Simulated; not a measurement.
# Co2Re4O6, PBE: a self-consistent calculation at fixed positions

Program: an electronic-structure code (development build), plane waves with its own PAW datasets. The cell is a slab in vacuum. It was generated, and needn't be a real material.

## Input

Lengths are in Å, energies in eV and positions fractional. Keys for the starting density, mixing and convergence are left out.

```yaml
crystal:
  lattice:
    - [4.184725, 0.0, 0.0]
    - [-0.004596, -10.450389, 0.0]
    - [0.0, 0.0, 13.787738]
  atoms:
    - { symbol: Co, position: [0.245953, 0.346808, 0.180252] }
    - { symbol: Co, position: [0.765095, 0.827881, 0.130104] }
    - { symbol: Re, position: [0.781969, 0.124985, 0.087948] }
    - { symbol: Re, position: [0.763963, 0.415573, 0.000299] }
    - { symbol: Re, position: [0.238889, 0.609916, 0.05667] }
    - { symbol: Re, position: [0.239725, 0.002473, 0.22057] }
    - { symbol: O, position: [0.791368, 0.333448, 0.19006] }
    - { symbol: O, position: [0.26867, 0.787823, 0.112359] }
    - { symbol: O, position: [0.236375, 0.136968, 0.100515] }
    - { symbol: O, position: [0.265074, 0.412376, 0.030564] }
    - { symbol: O, position: [0.757044, 0.6137, 0.041032] }
    - { symbol: O, position: [0.747752, 0.99412, 0.204649] }
kpoints:
  mp_grid: { grid: [4, 2, 1], shift: [0.5, 0.0, 0.0] }
magnetization:
  spin_polarized: false
scf:
  occupations: { method: fermi_dirac }
  lower_state_search: "off"
hamiltonian:
  pseudopotentials: { kind: paw }
  xc: pbe
basis:
  ecutwfc: 420
```

## Result

- Free energy: -57103.7456 eV per cell, -4758.6455 eV per atom (its zero depends on the PAW datasets)
- Energy extrapolated to zero smearing: -57103.2898 eV per cell
- Valence electrons: 130
- k-points at the start of the run: 4
- Spin: not polarised

Electrons near each atom are the smooth valence density's integral over a sphere (radii in Å: Co 1.39, Re 1.40, O 0.95). The spheres may overlap, only waves up to 11 Å⁻¹ are summed, and the values aren't ionic charges.

| Atom | Electrons |
|---|---|
| Co 1 | 16.23 |
| Co 2 | 16.25 |
| Re 3 | 13.40 |
| Re 4 | 13.25 |
| Re 5 | 13.51 |
| Re 6 | 13.31 |
| O 7 | 5.42 |
| O 8 | 5.55 |
| O 9 | 5.63 |
| O 10 | 5.64 |
| O 11 | 5.62 |
| O 12 | 5.67 |

Long-wave Fourier components of the smooth valence density, as its integral over the cell times exp(-iG·r), in electrons:

| h k l | d, Å | Re | Im |
|---|---|---|---|
| 0 0 1 | 13.788 | 86.2 | -75.3 |
| 0 1 0 | 10.450 | -1.95 | -10.2 |
| 0 1 1 | 8.328 | -20.9 | -18.9 |
| 0 1 -1 | 8.328 | -7.07 | 12.6 |
| 0 0 2 | 6.894 | 9.36 | -75.8 |
| 0 1 2 | 5.755 | -29.5 | -1.88 |
| 0 1 -2 | 5.755 | -29.5 | 15.0 |
| 0 2 0 | 5.225 | 6.50 | 14.8 |
| 0 2 1 | 4.886 | 15.2 | 1.88 |
| 0 2 -1 | 4.886 | -12.7 | 4.15 |
| 0 0 3 | 4.596 | -20.8 | -27.3 |
| 0 1 3 | 4.207 | -13.5 | 8.34 |
| 0 1 -3 | 4.207 | -39.0 | -2.78 |
| 1 0 0 | 4.185 | 7.17 | -0.27 |

This state isn't known to be the ground state.
